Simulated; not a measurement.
# Cu8La4, PBE: a self-consistent calculation at fixed positions

Program: an electronic-structure code (development build), plane waves with its own PAW datasets. The cell is disordered. It was generated, and needn't be a real material.

## Input

Lengths are in Å, energies in eV and positions fractional. Keys for the starting density, mixing and convergence are left out.

```yaml
crystal:
  lattice:
    - [5.924771, 0.382685, -1.538252]
    - [-0.116523, 6.494379, 0.134789]
    - [-0.073983, -0.682602, 6.782034]
  atoms:
    - { symbol: Cu, position: [0.281579, 0.703384, 0.595211] }
    - { symbol: Cu, position: [0.879001, 0.514605, 0.536908] }
    - { symbol: Cu, position: [0.585568, 0.516677, 0.857906] }
    - { symbol: Cu, position: [0.183066, 0.515387, 0.861779] }
    - { symbol: Cu, position: [0.878532, 0.261002, 0.805701] }
    - { symbol: Cu, position: [0.122166, 0.960558, 0.932802] }
    - { symbol: Cu, position: [0.425794, 0.175597, 0.881134] }
    - { symbol: Cu, position: [0.484137, 0.786449, 0.098641] }
    - { symbol: La, position: [0.970481, 0.676898, 0.17794] }
    - { symbol: La, position: [0.903329, 0.182877, 0.228619] }
    - { symbol: La, position: [0.425784, 0.369993, 0.327233] }
    - { symbol: La, position: [0.659044, 0.921589, 0.528183] }
kpoints:
  mp_grid: { grid: [3, 3, 3], shift: [0.0, 0.0, 0.5] }
magnetization:
  spin_polarized: false
scf:
  occupations: { method: fermi_dirac }
  lower_state_search: "off"
hamiltonian:
  pseudopotentials: { kind: paw }
  xc: pbe
basis:
  ecutwfc: 420
```

## Result

- Free energy: -77999.6632 eV per cell, -6499.9719 eV per atom (its zero depends on the PAW datasets)
- Energy extrapolated to zero smearing: -77999.5189 eV per cell
- Valence electrons: 196
- k-points at the start of the run: 14
- Spin: not polarised

Electrons near each atom are the smooth valence density's integral over a sphere (radii in Å: Cu 1.40, La 1.40). The spheres may overlap, only waves up to 11 Å⁻¹ are summed, and the values aren't ionic charges.

| Atom | Electrons |
|---|---|
| Cu 1 | 18.42 |
| Cu 2 | 18.56 |
| Cu 3 | 18.56 |
| Cu 4 | 18.57 |
| Cu 5 | 18.54 |
| Cu 6 | 18.49 |
| Cu 7 | 18.32 |
| Cu 8 | 18.44 |
| La 9 | 8.35 |
| La 10 | 8.36 |
| La 11 | 8.29 |
| La 12 | 8.24 |

Long-wave Fourier components of the smooth valence density, as its integral over the cell times exp(-iG·r), in electrons:

| h k l | d, Å | Re | Im |
|---|---|---|---|
| 0 0 1 | 6.554 | 33.1 | 45.1 |
| 0 1 0 | 6.475 | -28.9 | 8.05 |
| 1 0 0 | 5.911 | -3.44 | -12.5 |
| 1 0 -1 | 5.112 | -23.9 | -23.1 |
| 0 1 -1 | 4.780 | 1.36 | 7.21 |
| 0 1 1 | 4.450 | 33.7 | -30.0 |
| 1 1 0 | 4.408 | 19.0 | -19.3 |
| 1 -1 0 | 4.324 | -25.0 | 3.35 |
| 1 1 -1 | 4.162 | 10.2 | -25.3 |
| 1 0 1 | 3.906 | -3.20 | -13.2 |
| 1 -1 -1 | 3.878 | 16.4 | 7.86 |
| 1 -1 1 | 3.389 | 28.0 | -14.5 |
| 1 1 1 | 3.302 | 12.1 | 7.84 |
| 0 0 2 | 3.277 | 12.4 | 28.1 |

This state isn't known to be the ground state.
